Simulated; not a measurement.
# Li2La2Nb2O8, r2SCAN: a self-consistent calculation at fixed positions

Program: an electronic-structure code (development build), plane waves with its own PAW datasets. The cell is a known structure type with other elements put in, then strained and with its atoms displaced. It was generated, and needn't be a real material.

## Input

Lengths are in Å, energies in eV and positions fractional. Keys for the starting density, mixing and convergence are left out.

```yaml
crystal:
  lattice:
    - [3.822076, -0.139273, -0.029447]
    - [-0.139273, 3.966027, -0.042105]
    - [-0.094334, -0.134883, 12.710115]
  atoms:
    - { symbol: Li, position: [0.991643, 0.97945, 0.999298] }
    - { symbol: Li, position: [0.490031, 0.507597, 0.997796] }
    - { symbol: La, position: [0.988997, 0.492498, 0.380461] }
    - { symbol: La, position: [0.51375, 0.005056, 0.622665] }
    - { symbol: Nb, position: [0.997187, 0.506302, 0.798776], spin: 1.0 }
    - { symbol: Nb, position: [0.50014, 0.996538, 0.210153], spin: 1.0 }
    - { symbol: O, position: [0.998024, 0.008179, 0.762021] }
    - { symbol: O, position: [0.510754, 0.517264, 0.758282] }
    - { symbol: O, position: [0.52868, 0.505019, 0.235828] }
    - { symbol: O, position: [0.999022, 0.00964, 0.242789] }
    - { symbol: O, position: [0.992037, 0.49628, 0.586636] }
    - { symbol: O, position: [0.488519, 0.999377, 0.419708] }
    - { symbol: O, position: [0.01135, 0.482231, 0.942383] }
    - { symbol: O, position: [0.492324, 0.987905, 0.063836] }
kpoints:
  mp_grid: { grid: [5, 5, 2], shift: [0.5, 0.0, 0.5] }
magnetization:
  spin_polarized: true
scf:
  occupations: { method: gaussian, width: 0.1365 }
hamiltonian:
  pseudopotentials: { kind: paw }
  xc: r2scan
basis:
  ecutwfc: 500
```

## Result

- Free energy: -26635.1724 eV per cell, -1902.5123 eV per atom (its zero depends on the PAW datasets)
- Energy extrapolated to zero smearing: -26635.1558 eV per cell
- Valence electrons: 102
- k-points at the start of the run: 25
- Spin: collinear
- Total spin moment of the cell: about 0.8 μB

Electrons near each atom are the smooth valence density's integral over a sphere (radii in Å: Li 1.40, La 1.40, Nb 1.40, O 0.95). The spheres may overlap, only waves up to 11 Å⁻¹ are summed, and the values aren't ionic charges. The spin moments are the program's own, from other spheres that don't overlap.

| Atom | Electrons | Spin moment, μB |
|---|---|---|
| Li 1 | 3.04 | 0.00 |
| Li 2 | 3.12 | 0.00 |
| La 3 | 8.11 | 0.03 |
| La 4 | 8.11 | 0.01 |
| Nb 5 | 12.13 | 0.14 |
| Nb 6 | 12.15 | 0.14 |
| O 7 | 5.79 | 0.01 |
| O 8 | 5.84 | 0.01 |
| O 9 | 5.80 | 0.00 |
| O 10 | 5.86 | 0.00 |
| O 11 | 5.60 | 0.00 |
| O 12 | 5.60 | 0.00 |
| O 13 | 5.81 | 0.00 |
| O 14 | 5.78 | 0.01 |

Long-wave Fourier components of the smooth valence density, as its integral over the cell times exp(-iG·r), in electrons:

| h k l | d, Å | Re | Im |
|---|---|---|---|
| 0 0 1 | 12.707 | -0.05 | -0.01 |
| 0 0 2 | 6.353 | -21.1 | 0.44 |
| 0 0 3 | 4.236 | -0.36 | 0.64 |
| 0 1 0 | 3.958 | 0.02 | 0.27 |
| 1 0 0 | 3.814 | 0.06 | 1.63 |
| 0 1 -1 | 3.803 | -0.43 | 17.8 |
| 0 1 1 | 3.755 | -0.83 | -16.2 |
| 1 0 -1 | 3.670 | 0.34 | -17.8 |
| 1 0 1 | 3.637 | 0.46 | 15.8 |
| 0 1 -2 | 3.393 | -1.06 | 14.8 |
| 0 1 2 | 3.326 | -0.14 | -15.2 |
| 1 0 -2 | 3.294 | -0.28 | -17.7 |
| 1 0 2 | 3.247 | 1.14 | 13.7 |
| 0 0 4 | 3.177 | 15.2 | 0.17 |

This state isn't known to be the ground state.
